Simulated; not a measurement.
# TiSbNi, r2SCAN: a self-consistent calculation at fixed positions

Program: an electronic-structure code (development build), plane waves with its own PAW datasets. The cell matches entry 1538125 of the Crystallography Open Database, at 1.028 times its volume per atom.

## Input

Lengths are in Å, energies in eV and positions fractional. Keys for the starting density, mixing and convergence are left out.

```yaml
crystal:
  lattice:
    - [0.0, 2.9636239, 2.9636239]
    - [2.9636239, 0.0, 2.9636239]
    - [2.9636239, 2.9636239, 0.0]
  atoms:
    - { symbol: Ti, position: [0.25, 0.25, 0.25] }
    - { symbol: Sb, position: [0.5, 0.5, 0.5] }
    - { symbol: Ni, position: [0.0, 0.0, 0.0] }
kpoints:
  mp_grid: { grid: [5, 5, 5], shift: [0.0, 0.0, 0.0] }
magnetization:
  spin_polarized: false
scf:
  occupations: { method: methfessel_paxton, width: 0.1932 }
  lower_state_search: "off"
hamiltonian:
  pseudopotentials: { kind: paw }
  xc: r2scan
basis:
  ecutwfc: 500
```

## Result

- Free energy: -14848.6772 eV per cell, -4949.5591 eV per atom (its zero depends on the PAW datasets)
- Energy extrapolated to zero smearing: -14848.6786 eV per cell
- Valence electrons: 45
- k-points at the start of the run: 10
- Spin: not polarised

Electrons near each atom are the smooth valence density's integral over a sphere (radii in Å: Ti 1.40, Sb 1.40, Ni 1.38). The spheres may overlap, only waves up to 11 Å⁻¹ are summed, and the values aren't ionic charges.

| Atom | Electrons |
|---|---|
| Ti 1 | 11.39 |
| Sb 2 | 13.44 |
| Ni 3 | 17.69 |

Long-wave Fourier components of the smooth valence density, as its integral over the cell times exp(-iG·r), in electrons:

| h k l | d, Å | Re | Im |
|---|---|---|---|
| 0 0 1 | 3.422 | 4.61 | -8.02 |
| 0 1 0 | 3.422 | 4.61 | -8.02 |
| 1 0 0 | 3.422 | 4.61 | -8.02 |
| 1 1 1 | 3.422 | 4.61 | 8.02 |
| 0 1 1 | 2.964 | 15.1 | 0.00 |
| 1 0 1 | 2.964 | 15.1 | 0.00 |
| 1 1 0 | 2.964 | 15.1 | 0.00 |
| 0 1 -1 | 2.096 | 22.2 | 0.00 |
| 1 0 -1 | 2.096 | 22.2 | 0.00 |
| 1 1 2 | 2.096 | 22.2 | 0.00 |
| 1 -1 0 | 2.096 | 22.2 | 0.00 |
| 1 2 1 | 2.096 | 22.2 | 0.00 |
| 2 1 1 | 2.096 | 22.2 | 0.00 |
| 0 1 2 | 1.787 | 4.45 | 4.05 |

This state isn't known to be the ground state.
